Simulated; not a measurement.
# NaErSn2, a composed functional: a self-consistent calculation at fixed positions

Program: an electronic-structure code (development build), plane waves with its own PAW datasets. The cell is a known structure type with other elements put in, at an estimated volume. It was generated, and needn't be a real material.

## Input

Lengths are in Å, energies in eV and positions fractional. Keys for the starting density, mixing and convergence are left out.

```yaml
crystal:
  lattice:
    - [2.002674, 3.468732, 0.0]
    - [-2.002674, 3.468732, 0.0]
    - [0.0, -2.312485, 7.34768]
  atoms:
    - { symbol: Na, position: [0.5, 0.5, 0.5] }
    - { symbol: Er, position: [0.0, 0.0, 0.0] }
    - { symbol: Sn, position: [0.26353, 0.26353, 0.79059] }
    - { symbol: Sn, position: [0.73647, 0.73647, 0.20941] }
kpoints:
  mp_grid: { grid: [5, 5, 3], shift: [0.0, 0.0, 0.5] }
magnetization:
  spin_polarized: false
scf:
  occupations: { method: cold, width: 0.2767 }
  lower_state_search: "off"
hamiltonian:
  pseudopotentials: { kind: paw }
  xc:
    exchange: { pbe: { weight: 1.0, kappa: 0.946, mu: 0.1381 } }
    correlation: lda
basis:
  ecutwfc: 420
```

## Result

- Free energy: -25568.8614 eV per cell, -6392.2153 eV per atom (its zero depends on the PAW datasets)
- Energy extrapolated to zero smearing: -25568.8875 eV per cell
- Valence electrons: 59
- k-points at the start of the run: 24
- Spin: not polarised

Electrons near each atom are the smooth valence density's integral over a sphere (radii in Å: Na 1.40, Er 1.40, Sn 1.40). The spheres may overlap, only waves up to 11 Å⁻¹ are summed, and the values aren't ionic charges.

| Atom | Electrons |
|---|---|
| Na 1 | 8.31 |
| Er 2 | 20.40 |
| Sn 3 | 12.43 |
| Sn 4 | 12.43 |

Long-wave Fourier components of the smooth valence density, as its integral over the cell times exp(-iG·r), in electrons:

| h k l | d, Å | Re | Im |
|---|---|---|---|
| 0 0 1 | 7.348 | 18.2 | 0.00 |
| 0 0 2 | 3.674 | 6.86 | 0.00 |
| 0 1 0 | 3.427 | 7.22 | 0.00 |
| 1 0 0 | 3.427 | 7.22 | 0.00 |
| 1 1 -1 | 3.427 | 7.22 | 0.00 |
| 0 1 -1 | 3.309 | 4.93 | 0.00 |
| 1 0 -1 | 3.309 | 4.93 | 0.00 |
| 1 1 0 | 3.309 | 4.93 | 0.00 |
| 0 1 1 | 2.936 | 36.0 | 0.00 |
| 1 0 1 | 2.936 | 36.0 | 0.00 |
| 1 1 -2 | 2.936 | 36.0 | 0.00 |
| 0 1 -2 | 2.726 | 1.06 | 0.00 |
| 1 0 -2 | 2.726 | 1.06 | 0.00 |
| 1 1 1 | 2.726 | 1.06 | 0.00 |

This state isn't known to be the ground state.
